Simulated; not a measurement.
# Hg2P2O8Li2, PBE: a self-consistent calculation at fixed positions

Program: an electronic-structure code (development build), plane waves with its own PAW datasets. The cell is strained, with displaced atoms. It was generated, and needn't be a real material.

## Input

Lengths are in Å, energies in eV and positions fractional. Keys for the starting density, mixing and convergence are left out.

```yaml
crystal:
  lattice:
    - [4.674076, 0.119819, 0.101427]
    - [0.119819, 4.587836, 0.044606]
    - [0.177733, 0.078164, 8.149308]
  atoms:
    - { symbol: Hg, position: [0.502399, 0.976455, 0.17239] }
    - { symbol: Hg, position: [0.044948, 0.486242, 0.843356] }
    - { symbol: P, position: [0.96869, 0.51535, 0.260691] }
    - { symbol: P, position: [0.498252, 0.00367, 0.738487] }
    - { symbol: O, position: [0.192324, 0.320104, 0.134514] }
    - { symbol: O, position: [0.326381, 0.855257, 0.87131] }
    - { symbol: O, position: [0.8292, 0.679398, 0.146402] }
    - { symbol: O, position: [0.671187, 0.220758, 0.860326] }
    - { symbol: O, position: [0.19938, 0.734651, 0.368838] }
    - { symbol: O, position: [0.702126, 0.792203, 0.616999] }
    - { symbol: O, position: [0.827214, 0.277317, 0.356453] }
    - { symbol: O, position: [0.290512, 0.201042, 0.639306] }
    - { symbol: Li, position: [0.477465, 0.51034, 0.501845] }
    - { symbol: Li, position: [0.984379, 0.012926, 0.504716] }
kpoints:
  mp_grid: { grid: [4, 4, 3], shift: [0.5, 0.5, 0.5] }
magnetization:
  spin_polarized: false
scf:
  occupations: { method: fermi_dirac }
  lower_state_search: "off"
hamiltonian:
  pseudopotentials: { kind: paw }
  xc: pbe
basis:
  ecutwfc: 420
```

## Result

- Free energy: -34088.7844 eV per cell, -2434.9132 eV per atom (its zero depends on the PAW datasets)
- Energy extrapolated to zero smearing: -34088.7844 eV per cell
- Valence electrons: 104
- k-points at the start of the run: 24
- Spin: not polarised

Electrons near each atom are the smooth valence density's integral over a sphere (radii in Å: Hg 1.40, P 1.39, O 0.95, Li 1.40). The spheres may overlap, only waves up to 11 Å⁻¹ are summed, and the values aren't ionic charges.

| Atom | Electrons |
|---|---|
| Hg 1 | 18.60 |
| Hg 2 | 18.41 |
| P 3 | 9.58 |
| P 4 | 8.94 |
| O 5 | 5.75 |
| O 6 | 5.90 |
| O 7 | 6.14 |
| O 8 | 5.71 |
| O 9 | 5.69 |
| O 10 | 5.77 |
| O 11 | 5.93 |
| O 12 | 5.89 |
| Li 13 | 3.31 |
| Li 14 | 3.87 |

Long-wave Fourier components of the smooth valence density, as its integral over the cell times exp(-iG·r), in electrons:

| h k l | d, Å | Re | Im |
|---|---|---|---|
| 0 0 1 | 8.143 | 12.5 | -1.57 |
| 1 0 0 | 4.666 | 0.02 | -4.62 |
| 0 1 0 | 4.583 | 1.21 | 0.17 |
| 1 0 1 | 4.125 | 4.30 | 5.54 |
| 0 0 2 | 4.071 | -20.2 | 1.34 |
| 0 1 1 | 4.024 | 2.20 | -12.3 |
| 1 0 -1 | 3.976 | -4.65 | -11.1 |
| 0 1 -1 | 3.964 | -7.13 | 9.68 |
| 1 1 0 | 3.356 | -31.6 | -1.26 |
| 1 -1 0 | 3.189 | -28.7 | 4.77 |
| 1 1 1 | 3.152 | -20.7 | -0.15 |
| 1 0 2 | 3.135 | 5.20 | 20.9 |
| 0 1 2 | 3.071 | 1.63 | -17.7 |
| 1 1 -1 | 3.057 | -14.2 | 1.20 |

This state isn't known to be the ground state.
